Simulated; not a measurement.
# O6Si2Mg2, a composed functional: a self-consistent calculation at fixed positions

Program: an electronic-structure code (development build), plane waves with its own PAW datasets. The cell matches entry 1528946 of the Crystallography Open Database, at 0.991 times its volume per atom.

## Input

Lengths are in Å, energies in eV and positions fractional. Keys for the starting density, mixing and convergence are left out.

```yaml
crystal:
  lattice:
    - [2.454893, 0.0, 0.0]
    - [1.227447, -4.014877, 0.0]
    - [0.0, 0.0, -6.090369]
  atoms:
    - { symbol: O, position: [0.073, 0.854, 0.75] }
    - { symbol: O, position: [0.927, 0.146, 0.25] }
    - { symbol: Si, position: [0.0, 0.0, 0.0] }
    - { symbol: Si, position: [0.0, 0.0, 0.5] }
    - { symbol: O, position: [0.363, 0.274, 0.559] }
    - { symbol: O, position: [0.637, 0.726, 0.059] }
    - { symbol: O, position: [0.637, 0.726, 0.441] }
    - { symbol: O, position: [0.363, 0.274, 0.941] }
    - { symbol: Mg, position: [0.253, 0.494, 0.25] }
    - { symbol: Mg, position: [0.747, 0.506, 0.75] }
kpoints:
  mp_grid: { grid: [5, 3, 2], shift: [0, 0, 0] }
magnetization:
  spin_polarized: false
scf:
  occupations: { method: fermi_dirac }
hamiltonian:
  pseudopotentials: { kind: paw }
  xc:
    exchange: pbe
    correlation: pbe
    exx: [{ coeff: 0.238, omega: 0.813 }, { coeff: 0.037 }]
basis:
  ecutwfc: 420
```

## Result

The hybrid ran on the mesh above. Its free energy and density were then corrected to a 8×5×3 mesh, by adding the change that a PBE run showed between the two meshes.

- Free energy: -8527.3444 eV per cell, -852.7344 eV per atom (its zero depends on the PAW datasets)
- Valence electrons: 64
- k-points at the start of the run: 16
- Spin: not polarised

Electrons near each atom are the smooth valence density's integral over a sphere (radii in Å: O 0.95, Si 1.40, Mg 1.40). The spheres may overlap, only waves up to 11 Å⁻¹ are summed, and the values aren't ionic charges.

| Atom | Electrons |
|---|---|
| O 1 | 6.29 |
| O 2 | 6.29 |
| Si 3 | 9.16 |
| Si 4 | 9.16 |
| O 5 | 6.22 |
| O 6 | 6.22 |
| O 7 | 6.22 |
| O 8 | 6.22 |
| Mg 9 | 11.68 |
| Mg 10 | 11.68 |

Long-wave Fourier components of the smooth valence density, as its integral over the cell times exp(-iG·r), in electrons:

| h k l | d, Å | Re | Im |
|---|---|---|---|
| 0 1 0 | 4.015 | -9.19 | 0.00 |
| 0 1 1 | 3.352 | -1.38 | 0.00 |
| 0 1 -1 | 3.352 | 1.38 | 0.00 |
| 0 0 2 | 3.045 | -8.05 | 0.00 |
| 0 1 2 | 2.426 | 7.34 | 0.00 |
| 0 1 -2 | 2.426 | 7.34 | 0.00 |
| 1 0 0 | 2.348 | -2.63 | 0.00 |
| 1 1 0 | 2.348 | -2.63 | 0.00 |
| 1 0 1 | 2.191 | -5.15 | 0.00 |
| 1 0 -1 | 2.191 | 5.15 | 0.00 |
| 1 1 1 | 2.191 | 5.15 | 0.00 |
| 1 1 -1 | 2.191 | -5.15 | 0.00 |
| 0 2 0 | 2.007 | -2.06 | 0.00 |
| 0 2 1 | 1.907 | -6.14 | 0.00 |

This state isn't known to be the ground state.
